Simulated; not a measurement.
# RuLuBa2O6, LDA +U with spin-orbit coupling: a self-consistent calculation at fixed positions

Program: an electronic-structure code (development build), plane waves with its own PAW datasets. The cell is a known structure type with other elements put in, at an estimated volume. It was generated, and needn't be a real material.

## Input

Lengths are in Å, energies in eV and positions fractional. Keys for the starting density, mixing and convergence are left out.

```yaml
crystal:
  lattice:
    - [0.0, 4.19714395, 4.19714395]
    - [4.19714395, 0.0, 4.19714395]
    - [4.19714395, 4.19714395, 0.0]
  atoms:
    - { symbol: Ru, position: [0.0, 0.0, 0.0] }
    - { symbol: Lu, position: [0.5, 0.5, 0.5] }
    - { symbol: Ba, position: [0.25, 0.25, 0.25] }
    - { symbol: Ba, position: [0.75, 0.75, 0.75] }
    - { symbol: O, position: [0.762082982, 0.237917018, 0.237917018] }
    - { symbol: O, position: [0.237917018, 0.762082982, 0.762082982] }
    - { symbol: O, position: [0.237917018, 0.762082982, 0.237917018] }
    - { symbol: O, position: [0.762082982, 0.237917018, 0.762082982] }
    - { symbol: O, position: [0.237917018, 0.237917018, 0.762082982] }
    - { symbol: O, position: [0.762082982, 0.762082982, 0.237917018] }
kpoints:
  mp_grid: { grid: [4, 4, 4], shift: [0.0, 0.0, 0.0] }
magnetization:
  noncollinear: true
  spin_orbit: true
scf:
  occupations: { method: fermi_dirac, width: 0.095 }
hamiltonian:
  pseudopotentials: { kind: paw_fr }
  xc: lda
  hubbard:
    projectors: all-electron-ortho-atomic
    sites: [{ species: Ru, l: d, u_eff: 1.09 }]
basis:
  ecutwfc: 420
```

## Result

- Free energy: -35178.0849 eV per cell, -3517.8085 eV per atom (its zero depends on the PAW datasets)
- Energy extrapolated to zero smearing: -35177.9851 eV per cell
- Valence electrons: 97
- k-points at the start of the run: 8
- Spin: spinor wavefunctions, with every site's spin moment under 0.01 μB

Electrons near each atom are the smooth valence density's integral over a sphere (radii in Å: Ru 1.40, Lu 1.40, Ba 1.40, O 0.95). The spheres may overlap, only waves up to 11 Å⁻¹ are summed, and the values aren't ionic charges.

| Atom | Electrons |
|---|---|
| Ru 1 | 15.61 |
| Lu 2 | 23.24 |
| Ba 3 | 7.34 |
| Ba 4 | 7.34 |
| O 5 | 5.62 |
| O 6 | 5.62 |
| O 7 | 5.62 |
| O 8 | 5.62 |
| O 9 | 5.62 |
| O 10 | 5.62 |

Eigenvalues of the Hubbard occupation matrices (spin and orbital together):

- Ru 1 4d: 0.46 0.46 0.46 0.46 0.58 0.58 0.81 0.81 0.81 0.81

Long-wave Fourier components of the smooth valence density, as its integral over the cell times exp(-iG·r), in electrons:

| h k l | d, Å | Re | Im |
|---|---|---|---|
| 0 0 1 | 4.846 | -5.90 | 0.00 |
| 0 1 0 | 4.846 | -5.90 | 0.00 |
| 1 0 0 | 4.846 | -5.90 | 0.00 |
| 1 1 1 | 4.846 | -5.90 | 0.00 |
| 0 1 1 | 4.197 | 31.6 | 0.00 |
| 1 0 1 | 4.197 | 31.6 | 0.00 |
| 1 1 0 | 4.197 | 31.6 | 0.00 |
| 0 1 -1 | 2.968 | 24.4 | 0.00 |
| 1 0 -1 | 2.968 | 24.4 | 0.00 |
| 1 1 2 | 2.968 | 24.4 | 0.00 |
| 1 2 1 | 2.968 | 24.4 | 0.00 |
| 1 -1 0 | 2.968 | 24.4 | 0.00 |
| 2 1 1 | 2.968 | 24.4 | 0.00 |
| 0 1 2 | 2.531 | -8.08 | 0.00 |

A later search on this cell and these settings reached a state 24 meV per atom lower, so the state above isn't the ground state.
